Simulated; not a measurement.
# Li4C6Zr2, r2SCAN: a self-consistent calculation at fixed positions

Program: an electronic-structure code (development build), plane waves with its own PAW datasets. The cell is a known structure type with other elements put in, then strained and with its atoms displaced. It was generated, and needn't be a real material.

## Input

Lengths are in Å, energies in eV and positions fractional. Keys for the starting density, mixing and convergence are left out.

```yaml
crystal:
  lattice:
    - [2.682624, 4.549719, 0.17165]
    - [2.763045, -4.597886, -0.042095]
    - [1.966097, -0.136845, -4.985928]
  atoms:
    - { symbol: Li, position: [0.757153, 0.290727, 0.741923] }
    - { symbol: Li, position: [0.268238, 0.719169, 0.232506] }
    - { symbol: C, position: [0.586873, 0.053698, 0.505674] }
    - { symbol: C, position: [0.946615, 0.487218, 0.027423] }
    - { symbol: Zr, position: [0.107578, 0.886735, 0.772054] }
    - { symbol: Zr, position: [0.886701, 0.096593, 0.223597] }
    - { symbol: C, position: [0.803492, 0.701624, 0.525207] }
    - { symbol: C, position: [0.311455, 0.151943, 0.966912] }
    - { symbol: C, position: [0.130859, 0.292906, 0.496657] }
    - { symbol: C, position: [0.723594, 0.825704, 0.989249] }
    - { symbol: Li, position: [0.457356, 0.583603, 0.746378] }
    - { symbol: Li, position: [0.538861, 0.384454, 0.253673] }
kpoints:
  mp_grid: { grid: [4, 4, 4], shift: [0.0, 0.5, 0.0] }
magnetization:
  spin_polarized: false
scf:
  occupations: { method: fermi_dirac }
  lower_state_search: "off"
hamiltonian:
  pseudopotentials: { kind: paw }
  xc: r2scan
basis:
  ecutwfc: 500
```

## Result

- Free energy: -10704.7146 eV per cell, -892.0596 eV per atom (its zero depends on the PAW datasets)
- Energy extrapolated to zero smearing: -10704.6092 eV per cell
- Valence electrons: 60
- k-points at the start of the run: 32
- Spin: not polarised

Electrons near each atom are the smooth valence density's integral over a sphere (radii in Å: Li 1.40, C 1.06, Zr 1.40). The spheres may overlap, only waves up to 11 Å⁻¹ are summed, and the values aren't ionic charges.

| Atom | Electrons |
|---|---|
| Li 1 | 3.61 |
| Li 2 | 3.19 |
| C 3 | 3.68 |
| C 4 | 3.87 |
| Zr 5 | 11.12 |
| Zr 6 | 11.15 |
| C 7 | 3.53 |
| C 8 | 3.69 |
| C 9 | 3.47 |
| C 10 | 3.68 |
| Li 11 | 3.75 |
| Li 12 | 3.48 |

Long-wave Fourier components of the smooth valence density, as its integral over the cell times exp(-iG·r), in electrons:

| h k l | d, Å | Re | Im |
|---|---|---|---|
| 0 0 1 | 5.027 | 2.82 | 0.98 |
| 1 -1 0 | 4.569 | 4.46 | -0.34 |
| 1 0 0 | 4.463 | 10.2 | 3.81 |
| 0 1 0 | 4.462 | 9.86 | -0.79 |
| 0 1 1 | 4.051 | -7.14 | 1.51 |
| 1 0 1 | 3.921 | 9.18 | -1.36 |
| 1 -1 -1 | 3.464 | -11.5 | -3.33 |
| 1 -1 1 | 3.304 | 11.7 | -1.35 |
| 1 0 -1 | 2.955 | -2.55 | -0.83 |
| 0 1 -1 | 2.903 | 6.27 | 1.10 |
| 1 1 1 | 2.683 | 3.09 | -1.72 |
| 2 -1 0 | 2.618 | -5.18 | 0.00 |
| 1 -2 0 | 2.617 | -2.41 | -1.21 |
| 0 1 2 | 2.575 | -3.49 | 0.46 |

This state isn't known to be the ground state.
